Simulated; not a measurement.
# NdC2, a composed functional: a self-consistent calculation at fixed positions

Program: an electronic-structure code (development build), plane waves with its own PAW datasets. The cell is a known structure type with other elements put in, at an estimated volume. It was generated, and needn't be a real material.

## Input

Lengths are in Å, energies in eV and positions fractional. Keys for the starting density, mixing and convergence are left out.

```yaml
crystal:
  lattice:
    - [0.0, 3.906535, 0.0]
    - [3.906535, 0.0, 0.0]
    - [1.953268, 1.953268, -3.263059]
  atoms:
    - { symbol: Nd, position: [0.0, 0.0, 0.0] }
    - { symbol: C, position: [0.403, 0.403, 0.194] }
    - { symbol: C, position: [0.597, 0.597, 0.806] }
kpoints:
  mp_grid: { grid: [5, 5, 6], shift: [0.5, 0.5, 0.5] }
magnetization:
  spin_polarized: false
scf:
  occupations: { method: fermi_dirac }
  lower_state_search: "off"
hamiltonian:
  pseudopotentials: { kind: paw }
  xc: { exchange: rpbe, correlation: lyp }
basis:
  ecutwfc: 420
```

## Result

- Free energy: -7838.5867 eV per cell, -2612.8622 eV per atom (its zero depends on the PAW datasets)
- Energy extrapolated to zero smearing: -7838.3344 eV per cell
- Valence electrons: 22
- k-points at the start of the run: 45
- Spin: not polarised

Electrons near each atom are the smooth valence density's integral over a sphere (radii in Å: Nd 1.40, C 1.06). The spheres may overlap, only waves up to 11 Å⁻¹ are summed, and the values aren't ionic charges.

| Atom | Electrons |
|---|---|
| Nd 1 | 11.47 |
| C 2 | 4.28 |
| C 3 | 4.28 |

Long-wave Fourier components of the smooth valence density, as its integral over the cell times exp(-iG·r), in electrons:

| h k l | d, Å | Re | Im |
|---|---|---|---|
| 0 1 0 | 3.352 | 3.09 | 0.00 |
| 0 1 1 | 3.352 | 3.09 | 0.00 |
| 1 0 0 | 3.352 | 3.09 | 0.00 |
| 1 0 1 | 3.352 | 3.09 | 0.00 |
| 0 0 1 | 3.263 | 8.76 | 0.00 |
| 1 -1 0 | 2.762 | 10.4 | 0.00 |
| 1 1 1 | 2.762 | 10.4 | 0.00 |
| 1 1 0 | 2.108 | 4.56 | 0.00 |
| 1 -1 1 | 2.108 | 4.56 | 0.00 |
| 1 -1 -1 | 2.108 | 4.56 | 0.00 |
| 1 1 2 | 2.108 | 4.56 | 0.00 |
| 0 2 1 | 1.953 | 5.35 | 0.00 |
| 2 0 1 | 1.953 | 5.35 | 0.00 |
| 0 1 -1 | 1.901 | 3.27 | 0.00 |

This state isn't known to be the ground state.
